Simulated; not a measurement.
# Ru4Pr4Si4, PBE +U: a self-consistent calculation at fixed positions

Program: an electronic-structure code (development build), plane waves with its own PAW datasets. The cell matches entry 1536472 of the Crystallography Open Database, at 0.998 times its volume per atom.

## Input

Lengths are in Å, energies in eV and positions fractional. Keys for the starting density, mixing and convergence are left out.

```yaml
crystal:
  lattice:
    - [4.18882536, 4.18882536, 0.0]
    - [4.18882536, -4.18882536, 0.0]
    - [0.0, 0.0, 6.87478972]
  atoms:
    - { symbol: Ru, position: [0.0, 0.75, 0.0], spin: 2.0 }
    - { symbol: Ru, position: [0.5, 0.25, 0.0], spin: 2.0 }
    - { symbol: Ru, position: [0.0, 0.25, 0.0], spin: 2.0 }
    - { symbol: Ru, position: [0.5, 0.75, 0.0], spin: 2.0 }
    - { symbol: Pr, position: [0.25, 0.0, 0.676], spin: 2.0 }
    - { symbol: Pr, position: [0.75, 0.5, 0.676], spin: 2.0 }
    - { symbol: Pr, position: [0.25, 0.5, 0.324], spin: 2.0 }
    - { symbol: Pr, position: [0.75, 0.0, 0.324], spin: 2.0 }
    - { symbol: Si, position: [0.25, 0.0, 0.173] }
    - { symbol: Si, position: [0.75, 0.5, 0.173] }
    - { symbol: Si, position: [0.25, 0.5, 0.827] }
    - { symbol: Si, position: [0.75, 0.0, 0.827] }
kpoints:
  mp_grid: { grid: [3, 3, 3], shift: [0.0, 0.0, 0.0] }
magnetization:
  spin_polarized: true
scf:
  occupations: { method: fermi_dirac }
hamiltonian:
  pseudopotentials: { kind: paw }
  xc: pbe
  hubbard: { projectors: atomic, sites: [{ species: Pr, l: f, u_eff: 6.25 }] }
basis:
  ecutwfc: 420
```

## Result

- Free energy: -53802.1286 eV per cell, -4483.5107 eV per atom (its zero depends on the PAW datasets)
- Energy extrapolated to zero smearing: -53801.9932 eV per cell
- Valence electrons: 132
- k-points at the start of the run: 14 (the crystal's symmetry wasn't imposed)
- Spin: collinear
- Total spin moment of the cell: about 8.7 μB

Electrons near each atom are the smooth valence density's integral over a sphere (radii in Å: Ru 1.40, Pr 1.40, Si 1.40). The spheres may overlap, only waves up to 11 Å⁻¹ are summed, and the values aren't ionic charges. The spin moments are the program's own, from other spheres that don't overlap.

| Atom | Electrons | Spin moment, μB |
|---|---|---|
| Ru 1 | 15.50 | -0.02 |
| Ru 2 | 15.50 | -0.02 |
| Ru 3 | 15.50 | -0.02 |
| Ru 4 | 15.50 | -0.02 |
| Pr 5 | 10.45 | 2.03 |
| Pr 6 | 10.45 | 2.03 |
| Pr 7 | 10.45 | 2.03 |
| Pr 8 | 10.45 | 2.03 |
| Si 9 | 3.85 | -0.01 |
| Si 10 | 3.85 | -0.01 |
| Si 11 | 3.85 | -0.01 |
| Si 12 | 3.85 | -0.01 |

Long-wave Fourier components of the smooth valence density, as its integral over the cell times exp(-iG·r), in electrons:

| h k l | d, Å | Re | Im |
|---|---|---|---|
| 0 0 1 | 6.875 | 44.6 | 0.00 |
| 1 1 1 | 3.577 | 18.9 | 0.00 |
| 1 1 -1 | 3.577 | -18.9 | 0.00 |
| 1 -1 1 | 3.577 | 18.9 | 0.00 |
| 1 -1 -1 | 3.577 | -18.9 | 0.00 |
| 0 0 2 | 3.437 | 23.5 | 0.01 |
| 0 2 0 | 2.962 | -12.1 | 0.00 |
| 2 0 0 | 2.962 | 12.2 | 0.00 |
| 0 2 1 | 2.720 | -42.4 | 0.00 |
| 0 2 -1 | 2.720 | -42.4 | 0.00 |
| 2 0 1 | 2.720 | 42.4 | -0.02 |
| 2 0 -1 | 2.720 | 42.3 | 0.01 |
| 1 1 2 | 2.657 | -16.9 | 0.00 |
| 1 1 -2 | 2.657 | 16.9 | 0.00 |

This state isn't known to be the ground state. An open f shell has many self-consistent states, and a run often ends in a higher one.
